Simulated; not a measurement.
# SiFOH, r2SCAN50: a self-consistent calculation at fixed positions

Program: an electronic-structure code (development build), plane waves with its own PAW datasets. The system is an isolated atom, molecule or cluster in a periodic box.

## Input

Lengths are in Å, energies in eV and positions fractional. Keys for the starting density, mixing and convergence are left out.

```yaml
crystal:
  lattice:
    - [11.072246, 0.0, 0.0]
    - [0.0, 11.072246, 0.0]
    - [0.0, 0.0, 11.072246]
  atoms:
    - { symbol: Si, position: [0.5, 0.5, 0.5] }
    - { symbol: F, position: [0.623244402, 0.5, 0.585498403] }
    - { symbol: O, position: [0.379267395, 0.5, 0.583755893] }
    - { symbol: H, position: [0.394144745, 0.5, 0.670165402] }
kpoints:
  mp_grid: { grid: [1, 1, 1], shift: [0, 0, 0] }
magnetization:
  spin_polarized: false
scf:
  occupations: { method: gaussian, width: 0.0167 }
hamiltonian:
  pseudopotentials: { kind: paw }
  xc: r2scan50
basis:
  ecutwfc: 500
```

## Result

- Free energy: -2031.5629 eV per cell, -507.8907 eV per atom (its zero depends on the PAW datasets)
- Valence electrons: 18
- k-points at the start of the run: 1
- Spin: not polarised

Electrons near each atom are the smooth valence density's integral over a sphere (radii in Å: Si 1.40, F 0.96, O 0.95, H 0.66). The spheres may overlap, only waves up to 11 Å⁻¹ are summed, and the values aren't ionic charges.

| Atom | Electrons |
|---|---|
| Si 1 | 4.76 |
| F 2 | 6.82 |
| O 3 | 5.99 |
| H 4 | 1.03 |

Long-wave Fourier components of the smooth valence density, as its integral over the cell times exp(-iG·r), in electrons:

| h k l | d, Å | Re | Im |
|---|---|---|---|
| 0 0 1 | 11.072 | -15.1 | 7.22 |
| 0 1 0 | 11.072 | -17.3 | 0.00 |
| 1 0 0 | 11.072 | -13.4 | 0.26 |
| 0 1 1 | 7.829 | 14.5 | -7.06 |
| 0 1 -1 | 7.829 | 14.5 | 7.06 |
| 1 0 1 | 7.829 | 11.2 | -5.40 |
| 1 0 -1 | 7.829 | 11.3 | 4.71 |
| 1 1 0 | 7.829 | 12.9 | -0.29 |
| 1 -1 0 | 7.829 | 12.9 | -0.29 |
| 1 1 1 | 6.393 | -10.8 | 5.31 |
| 1 1 -1 | 6.393 | -10.9 | -4.58 |
| 1 -1 1 | 6.393 | -10.8 | 5.31 |
| 1 -1 -1 | 6.393 | -10.9 | -4.58 |
| 0 0 2 | 5.536 | 8.05 | -11.2 |

This state isn't known to be the ground state.
